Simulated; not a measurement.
# SnSi, LDA: a self-consistent calculation at fixed positions

Program: an electronic-structure code (development build), plane waves with its own PAW datasets. The cell is a known structure type with other elements put in, at an estimated volume. It was generated, and needn't be a real material.

## Input

Lengths are in Å, energies in eV and positions fractional. Keys for the starting density, mixing and convergence are left out.

```yaml
crystal:
  lattice:
    - [0.0, 2.807883, 2.807883]
    - [2.807883, 0.0, 2.807883]
    - [2.807883, 2.807883, 0.0]
  atoms:
    - { symbol: Sn, position: [0.0, 0.0, 0.0] }
    - { symbol: Si, position: [0.5, 0.5, 0.5] }
kpoints:
  mp_grid: { grid: [6, 6, 6], shift: [0.0, 0.0, 0.0] }
magnetization:
  spin_polarized: false
scf:
  occupations: { method: fermi_dirac }
  lower_state_search: "off"
hamiltonian:
  pseudopotentials: { kind: paw }
  xc: lda
basis:
  ecutwfc: 420
```

## Result

- Free energy: -6487.5828 eV per cell, -3243.7914 eV per atom (its zero depends on the PAW datasets)
- Energy extrapolated to zero smearing: -6487.5598 eV per cell
- Valence electrons: 18
- k-points at the start of the run: 16
- Spin: not polarised

Electrons near each atom are the smooth valence density's integral over a sphere (radii in Å: Sn 1.40, Si 1.40). The spheres may overlap, only waves up to 11 Å⁻¹ are summed, and the values aren't ionic charges.

| Atom | Electrons |
|---|---|
| Sn 1 | 12.30 |
| Si 2 | 3.14 |

Long-wave Fourier components of the smooth valence density, as its integral over the cell times exp(-iG·r), in electrons:

| h k l | d, Å | Re | Im |
|---|---|---|---|
| 1 1 1 | 3.242 | 7.39 | 0.00 |
| 0 0 1 | 3.242 | 7.39 | 0.00 |
| 0 1 0 | 3.242 | 7.39 | 0.00 |
| 1 0 0 | 3.242 | 7.39 | 0.00 |
| 0 1 1 | 2.808 | 8.49 | 0.00 |
| 1 0 1 | 2.808 | 8.49 | 0.00 |
| 1 1 0 | 2.808 | 8.49 | 0.00 |
| 1 2 1 | 1.986 | 5.16 | 0.00 |
| 2 1 1 | 1.986 | 5.16 | 0.00 |
| 0 1 -1 | 1.986 | 5.16 | 0.00 |
| 1 0 -1 | 1.986 | 5.16 | 0.00 |
| 1 1 2 | 1.986 | 5.16 | 0.00 |
| 1 -1 0 | 1.986 | 5.16 | 0.00 |
| 0 2 1 | 1.693 | 4.20 | 0.00 |

This state isn't known to be the ground state.
